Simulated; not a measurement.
# Pt3, a composed functional: a self-consistent calculation at fixed positions

Program: an electronic-structure code (development build), plane waves with its own PAW datasets. The cell is a crystal's, with a point defect. It was generated, and needn't be a real material.

## Input

Lengths are in Å, energies in eV and positions fractional. Keys for the starting density, mixing and convergence are left out.

```yaml
crystal:
  lattice:
    - [4.203811, -0.13895, -0.001701]
    - [-0.13895, 3.995053, 0.12716]
    - [-0.001701, 0.12716, 4.053998]
  atoms:
    - { symbol: Pt, position: [0.003434, 0.523845, 0.506538] }
    - { symbol: Pt, position: [0.512177, 0.983429, 0.518398] }
    - { symbol: Pt, position: [0.486066, 0.538045, 0.987421] }
kpoints:
  mp_grid: { grid: [4, 5, 5], shift: [0.0, 0.0, 0.5] }
magnetization:
  spin_polarized: false
scf:
  occupations: { method: fermi_dirac }
  lower_state_search: "off"
hamiltonian:
  pseudopotentials: { kind: paw }
  xc:
    exchange: { pbe: { weight: 1.0, kappa: 1.063, mu: 0.1296 } }
    correlation: { pbe: { weight: 1.0, beta: 0.0587 } }
basis:
  ecutwfc: 420
```

## Result

- Free energy: -37156.6605 eV per cell, -12385.5535 eV per atom (its zero depends on the PAW datasets)
- Energy extrapolated to zero smearing: -37156.5929 eV per cell
- Valence electrons: 54
- k-points at the start of the run: 51
- Spin: not polarised

Electrons near each atom are the smooth valence density's integral over a sphere (radii in Å: Pt 1.40). The spheres may overlap, only waves up to 11 Å⁻¹ are summed, and the values aren't ionic charges.

| Atom | Electrons |
|---|---|
| Pt 1 | 16.64 |
| Pt 2 | 16.73 |
| Pt 3 | 16.71 |

Long-wave Fourier components of the smooth valence density, as its integral over the cell times exp(-iG·r), in electrons:

| h k l | d, Å | Re | Im |
|---|---|---|---|
| 1 0 0 | 4.196 | -13.5 | -0.45 |
| 0 0 1 | 4.048 | -13.3 | 3.17 |
| 0 1 0 | 3.982 | -12.7 | 6.52 |
| 1 -1 0 | 2.992 | -11.0 | 4.04 |
| 0 1 1 | 2.933 | -10.6 | -0.25 |
| 1 0 1 | 2.917 | -10.5 | -3.10 |
| 1 0 -1 | 2.910 | -10.4 | 0.15 |
| 1 1 0 | 2.796 | -9.97 | -0.12 |
| 0 1 -1 | 2.753 | -9.16 | -0.15 |
| 1 -1 -1 | 2.460 | 25.6 | 3.03 |
| 1 -1 1 | 2.355 | 23.5 | 1.56 |
| 1 1 1 | 2.351 | 24.3 | -3.04 |
| 1 1 -1 | 2.252 | 22.7 | -1.66 |
| 2 0 0 | 2.098 | 20.6 | -0.16 |

This state isn't known to be the ground state.
